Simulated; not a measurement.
# Mo2Co6, PBE: a self-consistent calculation at fixed positions

Program: an electronic-structure code (development build), plane waves with its own PAW datasets. The cell is a slab in vacuum. It was generated, and needn't be a real material.

## Input

Lengths are in Å, energies in eV and positions fractional. Keys for the starting density, mixing and convergence are left out.

```yaml
crystal:
  lattice:
    - [5.010029, 0.0, 0.0]
    - [-0.238215, -4.096137, 0.0]
    - [0.0, 0.0, 20.71943558]
  atoms:
    - { symbol: Mo, position: [0.956557, 0.325325, 0.55227384] }
    - { symbol: Mo, position: [0.472604, 0.769585, 0.44731239] }
    - { symbol: Co, position: [0.479404, 0.296367, 0.54582731] }
    - { symbol: Co, position: [0.708776, 0.84578, 0.57764062] }
    - { symbol: Co, position: [0.220399, 0.248067, 0.42714127] }
    - { symbol: Co, position: [0.02511, 0.781921, 0.46603891] }
    - { symbol: Co, position: [0.664253, 0.308393, 0.41024284] }
    - { symbol: Co, position: [0.231292, 0.780337, 0.58975717] }
kpoints:
  mp_grid: { grid: [4, 5, 1], shift: [0.0, 0.5, 0.0] }
magnetization:
  spin_polarized: false
scf:
  occupations: { method: fermi_dirac }
  lower_state_search: "off"
hamiltonian:
  pseudopotentials: { kind: paw }
  xc: pbe
efield:
  axis: 3
  dipole_correction: true
basis:
  ecutwfc: 420
```

## Result

- Free energy: -40659.3075 eV per cell, -5082.4134 eV per atom (its zero depends on the PAW datasets)
- Energy extrapolated to zero smearing: -40659.0044 eV per cell
- Valence electrons: 130
- k-points at the start of the run: 11
- Spin: not polarised

Electrons near each atom are the smooth valence density's integral over a sphere (radii in Å: Mo 1.40, Co 1.39). The spheres may overlap, only waves up to 11 Å⁻¹ are summed, and the values aren't ionic charges.

| Atom | Electrons |
|---|---|
| Mo 1 | 12.69 |
| Mo 2 | 12.76 |
| Co 3 | 16.77 |
| Co 4 | 16.81 |
| Co 5 | 16.86 |
| Co 6 | 16.84 |
| Co 7 | 16.65 |
| Co 8 | 16.55 |

Long-wave Fourier components of the smooth valence density, as its integral over the cell times exp(-iG·r), in electrons:

| h k l | d, Å | Re | Im |
|---|---|---|---|
| 0 0 1 | 20.719 | -117 | 1.64 |
| 0 0 2 | 10.360 | 83.2 | -2.68 |
| 0 0 3 | 6.907 | -37.7 | 2.77 |
| 0 0 4 | 5.180 | -6.86 | -1.83 |
| 1 0 0 | 5.002 | -7.36 | -5.54 |
| 1 0 1 | 4.862 | 5.88 | 6.81 |
| 1 0 -1 | 4.862 | 6.00 | 3.78 |
| 1 0 2 | 4.504 | -0.64 | -6.21 |
| 1 0 -2 | 4.504 | -3.62 | -2.94 |
| 0 0 5 | 4.144 | 40.2 | 0.14 |
| 0 1 0 | 4.096 | 1.25 | -0.50 |
| 1 0 3 | 4.051 | -7.69 | 3.08 |
| 1 0 -3 | 4.051 | 2.01 | 3.89 |
| 0 1 1 | 4.018 | -14.4 | 4.55 |

This state isn't known to be the ground state.
